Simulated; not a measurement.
# YBaFe2O5, r2SCAN: a self-consistent calculation at fixed positions

Program: an electronic-structure code (development build), plane waves with its own PAW datasets. The cell is strained, with displaced atoms. It was generated, and needn't be a real material.

## Input

Lengths are in Å, energies in eV and positions fractional. Keys for the starting density, mixing and convergence are left out.

```yaml
crystal:
  lattice:
    - [3.902803, 0.001859, 0.013678]
    - [0.00185, 3.87183, 0.009335]
    - [0.026308, 0.018045, 7.436177]
  atoms:
    - { symbol: "Y", position: [0.994684, 0.981605, 0.494844] }
    - { symbol: Ba, position: [0.996372, 0.008129, 0.005413] }
    - { symbol: Fe, position: [0.50076, 0.508608, 0.267164] }
    - { symbol: Fe, position: [0.512609, 0.499093, 0.737943] }
    - { symbol: O, position: [0.483452, 0.508334, 0.003063] }
    - { symbol: O, position: [0.48866, 0.006918, 0.310666] }
    - { symbol: O, position: [0.49105, 0.005205, 0.689077] }
    - { symbol: O, position: [0.996781, 0.508771, 0.301498] }
    - { symbol: O, position: [0.972824, 0.52101, 0.681763] }
kpoints:
  mp_grid: { grid: [5, 5, 3], shift: [0.0, 0.0, 0.5] }
magnetization:
  spin_polarized: false
scf:
  occupations: { method: fermi_dirac }
  lower_state_search: "off"
hamiltonian:
  pseudopotentials: { kind: paw }
  xc: r2scan
basis:
  ecutwfc: 500
```

## Result

- Free energy: -21645.2394 eV per cell, -2405.0266 eV per atom (its zero depends on the PAW datasets)
- Energy extrapolated to zero smearing: -21645.0662 eV per cell
- Valence electrons: 83
- k-points at the start of the run: 38
- Spin: not polarised

Electrons near each atom are the smooth valence density's integral over a sphere (radii in Å: Y 1.40, Ba 1.40, Fe 1.40, O 0.95). The spheres may overlap, only waves up to 11 Å⁻¹ are summed, and the values aren't ionic charges.

| Atom | Electrons |
|---|---|
| Y 1 | 8.92 |
| Ba 2 | 7.39 |
| Fe 3 | 16.28 |
| Fe 4 | 16.27 |
| O 5 | 5.69 |
| O 6 | 5.74 |
| O 7 | 5.72 |
| O 8 | 5.74 |
| O 9 | 5.74 |

Long-wave Fourier components of the smooth valence density, as the integral over the cell of the density times exp(-iG·r), in electrons:

| h k l | d, Å | Re | Im |
|---|---|---|---|
| 0 0 1 | 7.436 | -6.76 | -0.88 |
| 1 0 0 | 3.903 | -18.9 | 1.21 |
| 0 1 0 | 3.872 | -18.9 | 1.98 |
| 0 0 2 | 3.718 | -23.1 | -0.10 |
| 1 0 1 | 3.466 | -6.00 | -1.34 |
| 1 0 -1 | 3.446 | -2.72 | -0.33 |
| 0 1 1 | 3.441 | -4.13 | -1.01 |
| 0 1 -1 | 3.427 | -4.85 | -0.88 |
| 1 1 0 | 2.750 | 16.2 | -0.83 |
| 1 -1 0 | 2.747 | 16.4 | -2.39 |
| 1 0 2 | 2.701 | 24.8 | -2.26 |
| 0 1 2 | 2.688 | 24.2 | 0.00 |
| 1 0 -2 | 2.683 | 23.4 | -0.27 |
| 0 1 -2 | 2.675 | 23.8 | -0.42 |

This state isn't known to be the ground state. Spin polarisation was switched off, and a magnetic state may lie much lower.
